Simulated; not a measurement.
# HfLi2F6, r2SCAN: a self-consistent calculation at fixed positions

Program: an electronic-structure code (development build), plane waves with its own PAW datasets. The cell is strained, with displaced atoms. It was generated, and needn't be a real material.

## Input

Lengths are in Å, energies in eV and positions fractional. Keys for the starting density, mixing and convergence are left out.

```yaml
crystal:
  lattice:
    - [2.55544, 4.299396, 0.019937]
    - [-2.509545, 4.272898, 0.060778]
    - [-0.038132, 0.043511, 4.489931]
  atoms:
    - { symbol: Hf, position: [0.986927, 0.01417, 0.014461] }
    - { symbol: Li, position: [0.340252, 0.328028, 0.507376] }
    - { symbol: Li, position: [0.670142, 0.668184, 0.497841] }
    - { symbol: F, position: [0.022471, 0.314344, 0.240384] }
    - { symbol: F, position: [0.667302, 0.001441, 0.238969] }
    - { symbol: F, position: [0.343916, 0.667517, 0.253011] }
    - { symbol: F, position: [0.681192, 0.332868, 0.719002] }
    - { symbol: F, position: [0.304728, 0.99447, 0.734108] }
    - { symbol: F, position: [0.013688, 0.684524, 0.736049] }
kpoints:
  mp_grid: { grid: [4, 4, 4], shift: [0.5, 0.5, 0.0] }
magnetization:
  spin_polarized: false
scf:
  occupations: { method: methfessel_paxton, width: 0.1878 }
  lower_state_search: "off"
hamiltonian:
  pseudopotentials: { kind: paw }
  xc: r2scan
basis:
  ecutwfc: 500
```

## Result

- Free energy: -21017.4777 eV per cell, -2335.2753 eV per atom (its zero depends on the PAW datasets)
- Energy extrapolated to zero smearing: -21017.4777 eV per cell
- Valence electrons: 74
- k-points at the start of the run: 32
- Spin: not polarised

Electrons near each atom are the smooth valence density's integral over a sphere (radii in Å: Hf 1.40, Li 1.40, F 0.96). The spheres may overlap, only waves up to 11 Å⁻¹ are summed, and the values aren't ionic charges.

| Atom | Electrons |
|---|---|
| Hf 1 | 24.63 |
| Li 2 | 3.47 |
| Li 3 | 3.52 |
| F 4 | 6.83 |
| F 5 | 6.83 |
| F 6 | 6.78 |
| F 7 | 6.79 |
| F 8 | 6.81 |
| F 9 | 6.79 |

Long-wave Fourier components of the smooth valence density, as its integral over the cell times exp(-iG·r), in electrons:

| h k l | d, Å | Re | Im |
|---|---|---|---|
| 0 0 1 | 4.489 | 14.7 | -1.89 |
| 1 0 0 | 4.381 | 19.5 | 0.30 |
| 0 1 0 | 4.340 | 19.8 | -1.66 |
| 1 1 0 | 4.285 | 20.7 | -1.04 |
| 0 1 1 | 3.158 | 19.1 | -3.14 |
| 1 0 -1 | 3.143 | 19.5 | 1.21 |
| 1 1 1 | 3.130 | 18.4 | 0.46 |
| 1 0 1 | 3.128 | 20.2 | 1.47 |
| 0 1 -1 | 3.083 | 20.6 | 0.15 |
| 1 1 -1 | 3.070 | 18.0 | -0.34 |
| 1 -1 0 | 2.532 | 5.46 | 2.98 |
| 2 1 0 | 2.500 | 3.10 | 1.46 |
| 1 2 0 | 2.477 | 3.33 | -0.81 |
| 0 0 2 | 2.244 | -9.68 | -7.01 |

This state isn't known to be the ground state.
